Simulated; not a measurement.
# Cd2B2Sr, r2SCAN with spin-orbit coupling: a self-consistent calculation at fixed positions

Program: an electronic-structure code (development build), plane waves with its own PAW datasets. The cell is a known structure type with other elements put in, then strained and with its atoms displaced. It was generated, and needn't be a real material.

## Input

Lengths are in Å, energies in eV and positions fractional. Keys for the starting density, mixing and convergence are left out.

```yaml
crystal:
  lattice:
    - [0.000202, 4.123208, -0.000298]
    - [4.123157, 0.000202, -9.0e-06]
    - [2.061691, 2.06206, -4.908819]
  atoms:
    - { symbol: Cd, position: [0.7919, 0.255072, 0.461947] }
    - { symbol: Cd, position: [0.189586, 0.667849, 0.515478] }
    - { symbol: B, position: [0.359837, 0.375862, 0.263004] }
    - { symbol: B, position: [0.700046, 0.709005, 0.717799] }
    - { symbol: Sr, position: [0.017481, 0.003788, 0.007726] }
kpoints:
  mp_grid: { grid: [5, 5, 4], shift: [0.0, 0.0, 0.5] }
magnetization:
  noncollinear: true
  spin_orbit: true
scf:
  occupations: { method: fermi_dirac }
hamiltonian:
  pseudopotentials: { kind: paw_fr }
  xc: r2scan
basis:
  ecutwfc: 500
```

## Result

- Free energy: -20379.3540 eV per cell, -4075.8708 eV per atom (its zero depends on the PAW datasets)
- Energy extrapolated to zero smearing: -20379.3241 eV per cell
- Valence electrons: 56
- k-points at the start of the run: 50
- Spin: spinor wavefunctions, with every site's spin moment under 0.01 μB

Electrons near each atom are the smooth valence density's integral over a sphere (radii in Å: Cd 1.40, B 1.15, Sr 1.40). The spheres may overlap, only waves up to 11 Å⁻¹ are summed, and the values aren't ionic charges.

| Atom | Electrons |
|---|---|
| Cd 1 | 19.31 |
| Cd 2 | 19.38 |
| B 3 | 2.64 |
| B 4 | 2.72 |
| Sr 5 | 8.14 |

Long-wave Fourier components of the smooth valence density, as its integral over the cell times exp(-iG·r), in electrons:

| h k l | d, Å | Re | Im |
|---|---|---|---|
| 0 0 1 | 4.909 | -26.8 | -2.76 |
| 1 0 1 | 3.802 | -1.83 | -1.17 |
| 0 1 1 | 3.801 | 6.01 | 1.21 |
| 0 1 0 | 3.801 | -4.04 | -1.65 |
| 1 0 0 | 3.801 | 13.8 | 0.27 |
| 1 1 1 | 2.916 | -15.8 | -10.5 |
| 1 -1 0 | 2.915 | -18.9 | 4.65 |
| 1 0 2 | 2.563 | 4.70 | -0.93 |
| 0 1 2 | 2.563 | 6.50 | -0.15 |
| 0 1 -1 | 2.563 | 15.6 | 1.21 |
| 1 0 -1 | 2.563 | -5.66 | -0.59 |
| 1 1 2 | 2.507 | 24.4 | 8.73 |
| 1 -1 1 | 2.507 | 26.4 | -3.18 |
| 1 1 0 | 2.507 | 21.1 | 5.72 |

This state isn't known to be the ground state.
